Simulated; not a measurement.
# Nd4Sb4Pd4, a composed functional: a self-consistent calculation at fixed positions

Program: an electronic-structure code (development build), plane waves with its own PAW datasets. The cell is a known structure type with other elements put in, at an estimated volume. It was generated, and needn't be a real material.

## Input

Lengths are in Å, energies in eV and positions fractional. Keys for the starting density, mixing and convergence are left out.

```yaml
crystal:
  lattice:
    - [2.260719, 3.915686, 0.0]
    - [-4.521447, 0.0, 0.0]
    - [0.0, 0.0, 16.266768]
  atoms:
    - { symbol: Nd, position: [0.0, 0.0, 0.0] }
    - { symbol: Nd, position: [0.0, 0.0, 0.5] }
    - { symbol: Sb, position: [0.66667, 0.33334, 0.10958] }
    - { symbol: Sb, position: [0.33333, 0.66666, 0.60958] }
    - { symbol: Sb, position: [0.66667, 0.33334, 0.39042] }
    - { symbol: Sb, position: [0.33333, 0.66666, 0.89042] }
    - { symbol: Pd, position: [0.66667, 0.33334, 0.65955] }
    - { symbol: Pd, position: [0.33333, 0.66666, 0.15955] }
    - { symbol: Pd, position: [0.66667, 0.33334, 0.84045] }
    - { symbol: Pd, position: [0.33333, 0.66666, 0.34045] }
    - { symbol: Nd, position: [0.0, 0.0, 0.25] }
    - { symbol: Nd, position: [0.0, 0.0, 0.75] }
kpoints:
  mp_grid: { grid: [5, 5, 2], shift: [0.0, 0.0, 0.0] }
magnetization:
  spin_polarized: false
scf:
  occupations: { method: gaussian, width: 0.1105 }
  lower_state_search: "off"
hamiltonian:
  pseudopotentials: { kind: paw }
  xc: { exchange: rpbe, correlation: lyp }
basis:
  ecutwfc: 420
```

## Result

- Free energy: -83209.4320 eV per cell, -6934.1193 eV per atom (its zero depends on the PAW datasets)
- Energy extrapolated to zero smearing: -83209.1401 eV per cell
- Valence electrons: 188
- k-points at the start of the run: 10
- Spin: not polarised

Electrons near each atom are the smooth valence density's integral over a sphere (radii in Å: Nd 1.40, Sb 1.40, Pd 1.40). The spheres may overlap, only waves up to 11 Å⁻¹ are summed, and the values aren't ionic charges.

| Atom | Electrons |
|---|---|
| Nd 1 | 11.55 |
| Nd 2 | 11.55 |
| Sb 3 | 13.32 |
| Sb 4 | 13.32 |
| Sb 5 | 13.32 |
| Sb 6 | 13.32 |
| Pd 7 | 17.39 |
| Pd 8 | 17.39 |
| Pd 9 | 17.39 |
| Pd 10 | 17.39 |
| Nd 11 | 11.55 |
| Nd 12 | 11.55 |

Long-wave Fourier components of the smooth valence density, as its integral over the cell times exp(-iG·r), in electrons:

| h k l | d, Å | Re | Im |
|---|---|---|---|
| 0 0 2 | 8.133 | -17.8 | 0.00 |
| 0 0 4 | 4.067 | -41.4 | 0.00 |
| 0 1 0 | 3.916 | -14.9 | 0.00 |
| 1 -1 0 | 3.916 | -14.9 | 0.00 |
| 1 0 0 | 3.916 | -14.9 | 0.00 |
| 0 1 1 | 3.807 | 16.6 | 0.00 |
| 0 1 -1 | 3.807 | -16.6 | 0.00 |
| 1 -1 1 | 3.807 | 16.6 | 0.00 |
| 1 -1 -1 | 3.807 | -16.6 | 0.00 |
| 1 0 1 | 3.807 | -16.6 | 0.00 |
| 1 0 -1 | 3.807 | 16.6 | 0.00 |
| 0 1 2 | 3.528 | 7.05 | 0.00 |
| 0 1 -2 | 3.528 | 7.05 | 0.00 |
| 1 0 2 | 3.528 | 7.05 | 0.00 |

A later search on this cell and these settings reached a state 3.0 meV per atom lower, so the state above isn't the ground state.
